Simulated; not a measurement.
# Ba2Al2Ge2H2, revPBE: a self-consistent calculation at fixed positions

Program: an electronic-structure code (development build), plane waves with its own PAW datasets. The cell is strained, with displaced atoms. It was generated, and needn't be a real material.

## Input

Lengths are in Å, energies in eV and positions fractional. Keys for the starting density, mixing and convergence are left out.

```yaml
crystal:
  lattice:
    - [6.86449, 3.91188, 0.034922]
    - [-2.261772, 3.866169, -0.077716]
    - [0.067612, -0.068697, 5.355611]
  atoms:
    - { symbol: Ba, position: [0.999538, 0.003038, 0.009962] }
    - { symbol: Ba, position: [0.508103, 0.503589, 0.022041] }
    - { symbol: Al, position: [0.342818, 0.989112, 0.545637] }
    - { symbol: Al, position: [0.829161, 0.488736, 0.549691] }
    - { symbol: Ge, position: [0.166587, 0.504824, 0.455114] }
    - { symbol: Ge, position: [0.663457, 0.984102, 0.452209] }
    - { symbol: H, position: [0.327687, 0.008848, 0.862628] }
    - { symbol: H, position: [0.832916, 0.488904, 0.862124] }
kpoints:
  mp_grid: { grid: [3, 4, 4], shift: [0.0, 0.5, 0.5] }
magnetization:
  spin_polarized: false
scf:
  occupations: { method: fermi_dirac }
  lower_state_search: "off"
hamiltonian:
  pseudopotentials: { kind: paw }
  xc: revpbe
basis:
  ecutwfc: 420
```

## Result

- Free energy: -21625.9618 eV per cell, -2703.2452 eV per atom (its zero depends on the PAW datasets)
- Energy extrapolated to zero smearing: -21625.9595 eV per cell
- Valence electrons: 56
- k-points at the start of the run: 24
- Spin: not polarised

Electrons near each atom are the smooth valence density's integral over a sphere (radii in Å: Ba 1.40, Al 1.40, Ge 1.40, H 0.66). The spheres may overlap, only waves up to 11 Å⁻¹ are summed, and the values aren't ionic charges.

| Atom | Electrons |
|---|---|
| Ba 1 | 7.34 |
| Ba 2 | 7.34 |
| Al 3 | 2.08 |
| Al 4 | 2.07 |
| Ge 5 | 12.86 |
| Ge 6 | 12.93 |
| H 7 | 0.69 |
| H 8 | 0.70 |

Long-wave Fourier components of the smooth valence density, as its integral over the cell times exp(-iG·r), in electrons:

| h k l | d, Å | Re | Im |
|---|---|---|---|
| 1 0 0 | 7.900 | -0.35 | 0.38 |
| 0 0 1 | 5.353 | -12.3 | -5.98 |
| 0 1 0 | 4.477 | -0.05 | 1.43 |
| 1 0 1 | 4.449 | 0.47 | 1.01 |
| 1 0 -1 | 4.414 | 0.18 | -0.19 |
| 2 0 0 | 3.950 | -2.62 | -16.7 |
| 1 -1 0 | 3.914 | -2.66 | 16.2 |
| 1 1 0 | 3.877 | -3.78 | 14.8 |
| 0 1 -1 | 3.494 | -0.38 | -1.50 |
| 0 1 1 | 3.377 | 0.59 | -1.22 |
| 1 -1 1 | 3.213 | 23.5 | -15.7 |
| 2 0 1 | 3.192 | 10.3 | 17.5 |
| 1 1 -1 | 3.179 | 11.6 | -17.9 |
| 2 0 -1 | 3.165 | 23.1 | 15.0 |

This state isn't known to be the ground state.
